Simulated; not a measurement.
# Ti2In2Sb2, a composed functional: a self-consistent calculation at fixed positions

Program: an electronic-structure code (development build), plane waves with its own PAW datasets. The cell is a known structure type with other elements put in, then strained and with its atoms displaced. It was generated, and needn't be a real material.

## Input

Lengths are in Å, energies in eV and positions fractional. Keys for the starting density, mixing and convergence are left out.

```yaml
crystal:
  lattice:
    - [3.777121, 0.106986, -0.164257]
    - [0.106986, 3.711693, 0.048117]
    - [-0.364421, 0.106752, 8.519976]
  atoms:
    - { symbol: Ti, position: [0.25063, 0.247204, 0.250422], spin: 1.0 }
    - { symbol: Ti, position: [0.755688, 0.741482, 0.753433], spin: -1.0 }
    - { symbol: In, position: [0.758543, 0.25281, 0.003558], spin: 0.0 }
    - { symbol: In, position: [0.253046, 0.744553, 0.99913], spin: 0.0 }
    - { symbol: Sb, position: [0.240404, 0.251466, 0.620475], spin: 0.0 }
    - { symbol: Sb, position: [0.749432, 0.753465, 0.382252], spin: 0.0 }
kpoints:
  mp_grid: { grid: [5, 5, 2], shift: [0, 0, 0] }
magnetization:
  spin_polarized: true
scf:
  occupations: { method: gaussian, width: 0.2659 }
hamiltonian:
  pseudopotentials: { kind: paw }
  xc:
    exchange: pbe
    correlation: pbe
    exx: [{ coeff: 0.236, omega: 0.974 }, { coeff: 0.042 }]
basis:
  ecutwfc: 420
```

## Result

- Free energy: -29176.4720 eV per cell, -4862.7453 eV per atom (its zero depends on the PAW datasets)
- Energy extrapolated to zero smearing: -29176.3888 eV per cell
- Valence electrons: 80
- k-points at the start of the run: 26
- Spin: collinear, with every site's spin moment under 0.01 μB

Electrons near each atom are the smooth valence density's integral over a sphere (radii in Å: Ti 1.40, In 1.40, Sb 1.40). The spheres may overlap, only waves up to 11 Å⁻¹ are summed, and the values aren't ionic charges.

| Atom | Electrons |
|---|---|
| Ti 1 | 10.89 |
| Ti 2 | 10.88 |
| In 3 | 11.97 |
| In 4 | 11.97 |
| Sb 5 | 13.17 |
| Sb 6 | 13.18 |

Long-wave Fourier components of the smooth valence density, as its integral over the cell times exp(-iG·r), in electrons:

| h k l | d, Å | Re | Im |
|---|---|---|---|
| 0 0 1 | 8.493 | 3.90 | -0.03 |
| 0 0 2 | 4.247 | 2.73 | 0.09 |
| 1 0 0 | 3.762 | 1.17 | 0.00 |
| 0 1 0 | 3.706 | -0.63 | -0.02 |
| 1 0 -1 | 3.556 | 2.37 | -0.70 |
| 0 1 1 | 3.434 | -3.40 | -0.70 |
| 0 1 -1 | 3.361 | 2.26 | 0.85 |
| 1 0 1 | 3.333 | -2.42 | 0.78 |
| 1 0 -2 | 2.946 | 17.4 | 0.87 |
| 0 1 2 | 2.834 | -17.7 | 0.56 |
| 0 0 3 | 2.831 | 24.4 | -0.62 |
| 0 1 -2 | 2.753 | 17.0 | 0.05 |
| 1 1 0 | 2.721 | -15.8 | -0.87 |
| 1 0 2 | 2.701 | -16.0 | -0.27 |

This state isn't known to be the ground state.
